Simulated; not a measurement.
# CrKP2S7Se, PBE: a self-consistent calculation at fixed positions

Program: an electronic-structure code (development build), plane waves with its own PAW datasets. The cell is a crystal's, with a point defect. It was generated, and needn't be a real material.

## Input

Lengths are in Å, energies in eV and positions fractional. Keys for the starting density, mixing and convergence are left out.

```yaml
crystal:
  lattice:
    - [4.475705, 4.973669, 0.138043]
    - [4.587751, -5.073205, -0.015464]
    - [0.841979, -0.110238, -6.550374]
  atoms:
    - { symbol: Cr, position: [0.484738, 0.498054, 0.996365] }
    - { symbol: K, position: [0.11274, 0.893116, 0.488237] }
    - { symbol: P, position: [0.047841, 0.367278, 0.908524] }
    - { symbol: P, position: [0.643613, 0.94101, 0.08532] }
    - { symbol: S, position: [0.815079, 0.458676, 0.769844] }
    - { symbol: S, position: [0.512106, 0.169488, 0.242092] }
    - { symbol: S, position: [0.53079, 0.848889, 0.823612] }
    - { symbol: S, position: [0.149676, 0.493279, 0.163318] }
    - { symbol: S, position: [0.305826, 0.363316, 0.736319] }
    - { symbol: S, position: [0.642868, 0.673803, 0.276705] }
    - { symbol: S, position: [0.987385, 0.030813, 0.004701] }
    - { symbol: Se, position: [0.725285, 0.16377, 0.576844] }
kpoints:
  mp_grid: { grid: [3, 3, 3], shift: [0.5, 0.5, 0.5] }
magnetization:
  spin_polarized: false
scf:
  occupations: { method: fermi_dirac }
  lower_state_search: "off"
hamiltonian:
  pseudopotentials: { kind: paw }
  xc: pbe
basis:
  ecutwfc: 420
```

## Result

- Free energy: -18212.4717 eV per cell, -1517.7060 eV per atom (its zero depends on the PAW datasets)
- Energy extrapolated to zero smearing: -18212.2976 eV per cell
- Valence electrons: 91
- k-points at the start of the run: 14
- Spin: not polarised

Electrons near each atom are the smooth valence density's integral over a sphere (radii in Å: Cr 1.40, K 1.40, P 1.39, S 1.32, Se 1.40). The spheres may overlap, only waves up to 11 Å⁻¹ are summed, and the values aren't ionic charges.

| Atom | Electrons |
|---|---|
| Cr 1 | 13.17 |
| K 2 | 7.79 |
| P 3 | 5.43 |
| P 4 | 5.00 |
| S 5 | 5.48 |
| S 6 | 5.23 |
| S 7 | 5.38 |
| S 8 | 5.36 |
| S 9 | 5.47 |
| S 10 | 5.31 |
| S 11 | 5.23 |
| Se 12 | 14.76 |

Long-wave Fourier components of the smooth valence density, as its integral over the cell times exp(-iG·r), in electrons:

| h k l | d, Å | Re | Im |
|---|---|---|---|
| 0 1 0 | 6.765 | -3.37 | -11.6 |
| 1 0 0 | 6.644 | -12.6 | 11.6 |
| 0 0 1 | 6.559 | 8.31 | 6.60 |
| 1 -1 0 | 5.021 | 1.49 | 9.77 |
| 0 1 1 | 4.981 | -10.5 | 3.58 |
| 1 0 1 | 4.823 | -14.4 | -6.00 |
| 1 0 -1 | 4.526 | -5.11 | -9.89 |
| 1 1 0 | 4.502 | 15.3 | 8.86 |
| 0 1 -1 | 4.477 | -27.1 | 6.05 |
| 1 -1 -1 | 4.048 | 22.9 | 15.9 |
| 1 -1 1 | 3.929 | 15.0 | 4.58 |
| 1 1 1 | 3.926 | -3.57 | -1.42 |
| 1 1 -1 | 3.529 | -7.37 | -9.52 |
| 0 2 0 | 3.383 | 10.8 | 0.17 |

This state isn't known to be the ground state.
